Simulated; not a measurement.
# P4W2, B3LYP: a self-consistent calculation at fixed positions

Program: an electronic-structure code (development build), plane waves with its own PAW datasets. The cell matches entry 1537273 of the Crystallography Open Database, at 1.029 times its volume per atom.

## Input

Lengths are in Å, energies in eV and positions fractional. Keys for the starting density, mixing and convergence are left out.

```yaml
crystal:
  lattice:
    - [1.59778964, 5.63403981, 0.0]
    - [1.59778964, -5.63403981, 0.0]
    - [0.0, 0.0, -5.02140822]
  atoms:
    - { symbol: P, position: [0.4299, 0.5701, 0.8833] }
    - { symbol: P, position: [0.5701, 0.4299, 0.3833] }
    - { symbol: P, position: [0.298, 0.702, 0.1997] }
    - { symbol: P, position: [0.702, 0.298, 0.6997] }
    - { symbol: W, position: [0.09314, 0.90686, 0.0] }
    - { symbol: W, position: [0.90686, 0.09314, 0.5] }
kpoints:
  mp_grid: { grid: [4, 4, 2], shift: [0, 0, 0] }
magnetization:
  spin_polarized: false
scf:
  occupations: { method: gaussian, width: 0.0123 }
hamiltonian:
  pseudopotentials: { kind: paw }
  xc: b3lyp
basis:
  ecutwfc: 420
```

## Result

The hybrid ran on the mesh above. Its free energy and density were then corrected to a 6×6×4 mesh, by adding the change that a BLYP run showed between the two meshes.

- Free energy: -23836.3320 eV per cell, -3972.7220 eV per atom (its zero depends on the PAW datasets)
- Valence electrons: 48
- k-points at the start of the run: 14
- Spin: not polarised

Electrons near each atom are the smooth valence density's integral over a sphere (radii in Å: P 1.39, W 1.40). The spheres may overlap, only waves up to 11 Å⁻¹ are summed, and the values aren't ionic charges.

| Atom | Electrons |
|---|---|
| P 1 | 5.11 |
| P 2 | 5.11 |
| P 3 | 4.93 |
| P 4 | 4.93 |
| W 5 | 12.67 |
| W 6 | 12.67 |

Long-wave Fourier components of the smooth valence density, as its integral over the cell times exp(-iG·r), in electrons:

| h k l | d, Å | Re | Im |
|---|---|---|---|
| 1 -1 0 | 5.634 | 7.52 | 0.00 |
| 1 -1 1 | 3.749 | 0.17 | -12.9 |
| 1 -1 -1 | 3.749 | -0.17 | -12.9 |
| 0 1 0 | 3.074 | 8.19 | 0.00 |
| 1 0 0 | 3.074 | 8.19 | 0.00 |
| 2 -2 0 | 2.817 | -8.96 | 0.00 |
| 0 1 1 | 2.622 | 1.56 | 8.49 |
| 0 1 -1 | 2.622 | -1.56 | 8.49 |
| 1 0 1 | 2.622 | -1.56 | -8.49 |
| 1 0 -1 | 2.622 | 1.56 | -8.49 |
| 0 0 2 | 2.511 | 9.93 | 0.87 |
| 2 -2 1 | 2.457 | -3.27 | -7.01 |
| 2 -2 -1 | 2.457 | 3.27 | -7.01 |
| 1 -2 0 | 2.434 | -0.97 | 0.00 |

This state isn't known to be the ground state.
